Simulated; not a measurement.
# TaPd3, PBE: a self-consistent calculation at fixed positions

Program: an electronic-structure code (development build), plane waves with its own PAW datasets. The cell is a known structure type with other elements put in, at an estimated volume. It was generated, and needn't be a real material.

## Input

Lengths are in Å, energies in eV and positions fractional. Keys for the starting density, mixing and convergence are left out.

```yaml
crystal:
  lattice:
    - [3.952605, 0.0, 0.0]
    - [0.0, 3.952605, 0.0]
    - [0.0, 0.0, 3.952605]
  atoms:
    - { symbol: Ta, position: [0.0, 0.0, 0.0] }
    - { symbol: Pd, position: [0.0, 0.5, 0.5] }
    - { symbol: Pd, position: [0.5, 0.0, 0.5] }
    - { symbol: Pd, position: [0.5, 0.5, 0.0] }
kpoints:
  mp_grid: { grid: [5, 5, 5], shift: [0.0, 0.0, 0.0] }
magnetization:
  spin_polarized: false
scf:
  occupations: { method: methfessel_paxton, width: 0.0444 }
  lower_state_search: "off"
hamiltonian:
  pseudopotentials: { kind: paw }
  xc: pbe
basis:
  ecutwfc: 420
```

## Result

- Free energy: -30852.0314 eV per cell, -7713.0079 eV per atom (its zero depends on the PAW datasets)
- Energy extrapolated to zero smearing: -30852.0302 eV per cell
- Valence electrons: 67
- k-points at the start of the run: 10
- Spin: not polarised

Electrons near each atom are the smooth valence density's integral over a sphere (radii in Å: Ta 1.40, Pd 1.40). The spheres may overlap, only waves up to 11 Å⁻¹ are summed, and the values aren't ionic charges.

| Atom | Electrons |
|---|---|
| Ta 1 | 11.08 |
| Pd 2 | 17.49 |
| Pd 3 | 17.49 |
| Pd 4 | 17.49 |

Long-wave Fourier components of the smooth valence density, as the integral over the cell of the density times exp(-iG·r), in electrons:

| h k l | d, Å | Re | Im |
|---|---|---|---|
| 0 0 1 | 3.953 | -5.41 | 0.00 |
| 0 1 0 | 3.953 | -5.41 | 0.00 |
| 1 0 0 | 3.953 | -5.41 | 0.00 |
| 0 1 1 | 2.795 | -5.03 | 0.00 |
| 0 1 -1 | 2.795 | -5.03 | 0.00 |
| 1 0 1 | 2.795 | -5.03 | 0.00 |
| 1 0 -1 | 2.795 | -5.03 | 0.00 |
| 1 1 0 | 2.795 | -5.03 | 0.00 |
| 1 -1 0 | 2.795 | -5.03 | 0.00 |
| 1 1 1 | 2.282 | 30.8 | 0.00 |
| 1 1 -1 | 2.282 | 30.8 | 0.00 |
| 1 -1 1 | 2.282 | 30.8 | 0.00 |
| 1 -1 -1 | 2.282 | 30.8 | 0.00 |
| 0 0 2 | 1.976 | 25.0 | 0.00 |

This state isn't known to be the ground state.
